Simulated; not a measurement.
# Tm2Si2O7, PBE: a self-consistent calculation at fixed positions

Program: an electronic-structure code (development build), plane waves with its own PAW datasets. The cell is a known structure type with other elements put in, then strained and with its atoms displaced. It was generated, and needn't be a real material.

## Input

Lengths are in Å, energies in eV and positions fractional. Keys for the starting density, mixing and convergence are left out.

```yaml
crystal:
  lattice:
    - [3.267402, 4.317635, -0.151502]
    - [3.218106, -4.279906, 0.05936]
    - [1.001508, 0.115451, -4.575904]
  atoms:
    - { symbol: Tm, position: [0.331227, 0.685108, 0.993306] }
    - { symbol: Tm, position: [0.689153, 0.307152, 0.984895] }
    - { symbol: Si, position: [0.217893, 0.223387, 0.580059] }
    - { symbol: Si, position: [0.773347, 0.791085, 0.420857] }
    - { symbol: O, position: [0.004471, 0.00082, 0.509678] }
    - { symbol: O, position: [0.375893, 0.381274, 0.287352] }
    - { symbol: O, position: [0.612498, 0.624851, 0.708852] }
    - { symbol: O, position: [0.391596, 0.064538, 0.781654] }
    - { symbol: O, position: [0.898302, 0.599495, 0.227713] }
    - { symbol: O, position: [0.610483, 0.922271, 0.209269] }
    - { symbol: O, position: [0.098018, 0.390631, 0.755552] }
kpoints:
  mp_grid: { grid: [4, 4, 4], shift: [0.5, 0.5, 0.5] }
magnetization:
  spin_polarized: false
scf:
  occupations: { method: fermi_dirac }
  lower_state_search: "off"
hamiltonian:
  pseudopotentials: { kind: paw }
  xc: pbe
basis:
  ecutwfc: 420
```

## Result

- Free energy: -31078.2293 eV per cell, -2825.2936 eV per atom (its zero depends on the PAW datasets)
- Energy extrapolated to zero smearing: -31077.7649 eV per cell
- Valence electrons: 96
- k-points at the start of the run: 32
- Spin: not polarised

Electrons near each atom are the smooth valence density's integral over a sphere (radii in Å: Tm 1.40, Si 1.40, O 0.95). The spheres may overlap, only waves up to 11 Å⁻¹ are summed, and the values aren't ionic charges.

| Atom | Electrons |
|---|---|
| Tm 1 | 21.44 |
| Tm 2 | 21.22 |
| Si 3 | 8.71 |
| Si 4 | 7.85 |
| O 5 | 6.10 |
| O 6 | 6.02 |
| O 7 | 6.06 |
| O 8 | 5.84 |
| O 9 | 5.86 |
| O 10 | 5.90 |
| O 11 | 6.02 |

Long-wave Fourier components of the smooth valence density, as its integral over the cell times exp(-iG·r), in electrons:

| h k l | d, Å | Re | Im |
|---|---|---|---|
| 1 0 0 | 5.090 | -18.2 | 0.76 |
| 0 1 0 | 5.087 | -14.9 | -0.14 |
| 0 0 1 | 4.557 | 29.4 | 2.99 |
| 1 -1 0 | 4.295 | -12.6 | 3.21 |
| 1 0 1 | 3.821 | -13.8 | 0.74 |
| 0 1 1 | 3.689 | -9.56 | 0.14 |
| 1 -1 1 | 3.204 | -32.3 | 0.03 |
| 0 1 -1 | 3.160 | -19.4 | 0.24 |
| 1 1 0 | 3.158 | 16.9 | -2.12 |
| 1 0 -1 | 3.086 | -23.2 | 2.16 |
| 1 -1 -1 | 3.053 | -30.5 | 3.08 |
| 1 1 1 | 2.926 | 36.2 | 1.49 |
| 2 -1 0 | 2.608 | 26.1 | -4.83 |
| 1 -2 0 | 2.607 | 22.4 | -3.39 |

This state isn't known to be the ground state.
